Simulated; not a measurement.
# Zr4Cu2S8, a composed functional +U: a self-consistent calculation at fixed positions

Program: an electronic-structure code (development build), plane waves with its own PAW datasets. The cell is a slab in vacuum. It was generated, and needn't be a real material.

## Input

Lengths are in Å, energies in eV and positions fractional. Keys for the starting density, mixing and convergence are left out.

```yaml
crystal:
  lattice:
    - [7.539317, 0.0, 0.0]
    - [-3.595163, -6.530068, 0.0]
    - [0.0, 0.0, 21.63828927]
  atoms:
    - { symbol: Zr, position: [0.596182, 0.950551, 0.6060993] }
    - { symbol: Zr, position: [0.100927, 0.425519, 0.60717782] }
    - { symbol: Zr, position: [0.251086, 0.74581, 0.47154602] }
    - { symbol: Zr, position: [0.086764, 0.923161, 0.59702639] }
    - { symbol: Cu, position: [0.904512, 0.092063, 0.42626472], spin: 1.0 }
    - { symbol: Cu, position: [0.586382, 0.441511, 0.50587301], spin: -1.0 }
    - { symbol: S, position: [0.902483, 0.588767, 0.54014247] }
    - { symbol: S, position: [0.07607, 0.410923, 0.39563954] }
    - { symbol: S, position: [0.603244, 0.422577, 0.40058474] }
    - { symbol: S, position: [0.08182, 0.922509, 0.39547983] }
    - { symbol: S, position: [0.42934, 0.093609, 0.54325522] }
    - { symbol: S, position: [0.585838, 0.927738, 0.39282218] }
    - { symbol: S, position: [0.422982, 0.605757, 0.53492593] }
    - { symbol: S, position: [0.903523, 0.086056, 0.53103778] }
kpoints:
  mp_grid: { grid: [3, 3, 1], shift: [0.0, 0.5, 0.0] }
magnetization:
  spin_polarized: true
scf:
  occupations: { method: fermi_dirac }
hamiltonian:
  pseudopotentials: { kind: paw }
  xc: { exchange: { b88: 0.12, rpbe: 0.88 }, correlation: pbe }
  hubbard:
    projectors: all-electron-ortho-atomic
    sites: [{ species: Cu, l: d, u_eff: 2.65 }]
efield:
  axis: 3
  dipole_correction: true
basis:
  ecutwfc: 420
```

## Result

- Free energy: -37272.5124 eV per cell, -2662.3223 eV per atom (its zero depends on the PAW datasets)
- Energy extrapolated to zero smearing: -37272.2926 eV per cell
- Valence electrons: 134
- k-points at the start of the run: 5
- Spin: collinear
- Total spin moment of the cell: about -5.5 μB

Electrons near each atom are the smooth valence density's integral over a sphere (radii in Å: Zr 1.40, Cu 1.40, S 1.32). The spheres may overlap, only waves up to 11 Å⁻¹ are summed, and the values aren't ionic charges. The spin moments are the program's own, from other spheres that don't overlap.

| Atom | Electrons | Spin moment, μB |
|---|---|---|
| Zr 1 | 9.93 | -0.54 |
| Zr 2 | 9.80 | -0.81 |
| Zr 3 | 9.83 | -0.12 |
| Zr 4 | 9.92 | -0.54 |
| Cu 5 | 18.83 | 0.14 |
| Cu 6 | 18.80 | -0.08 |
| S 7 | 5.42 | 0.01 |
| S 8 | 5.13 | 0.18 |
| S 9 | 4.88 | -0.73 |
| S 10 | 5.04 | 0.20 |
| S 11 | 5.46 | 0.01 |
| S 12 | 5.08 | 0.17 |
| S 13 | 5.50 | 0.01 |
| S 14 | 5.36 | 0.01 |

Long-wave Fourier components of the smooth valence density, as its integral over the cell times exp(-iG·r), in electrons:

| h k l | d, Å | Re | Im |
|---|---|---|---|
| 0 0 1 | 21.638 | -117 | 2.49 |
| 0 0 2 | 10.819 | 75.0 | -3.17 |
| 0 0 3 | 7.213 | -26.7 | 1.91 |
| 1 0 0 | 6.604 | 7.59 | 5.91 |
| 0 1 0 | 6.530 | 7.98 | -3.05 |
| 1 -1 0 | 6.454 | 1.45 | 10.9 |
| 1 0 1 | 6.317 | 1.42 | -8.99 |
| 1 0 -1 | 6.317 | -10.1 | -2.96 |
| 0 1 1 | 6.252 | -8.76 | 0.57 |
| 0 1 -1 | 6.252 | -0.16 | 4.97 |
| 1 -1 1 | 6.184 | 0.29 | -11.4 |
| 1 -1 -1 | 6.184 | -5.49 | -2.65 |
| 1 0 2 | 5.637 | -13.2 | 12.2 |
| 1 0 -2 | 5.637 | 5.03 | -0.39 |

This state isn't known to be the ground state.
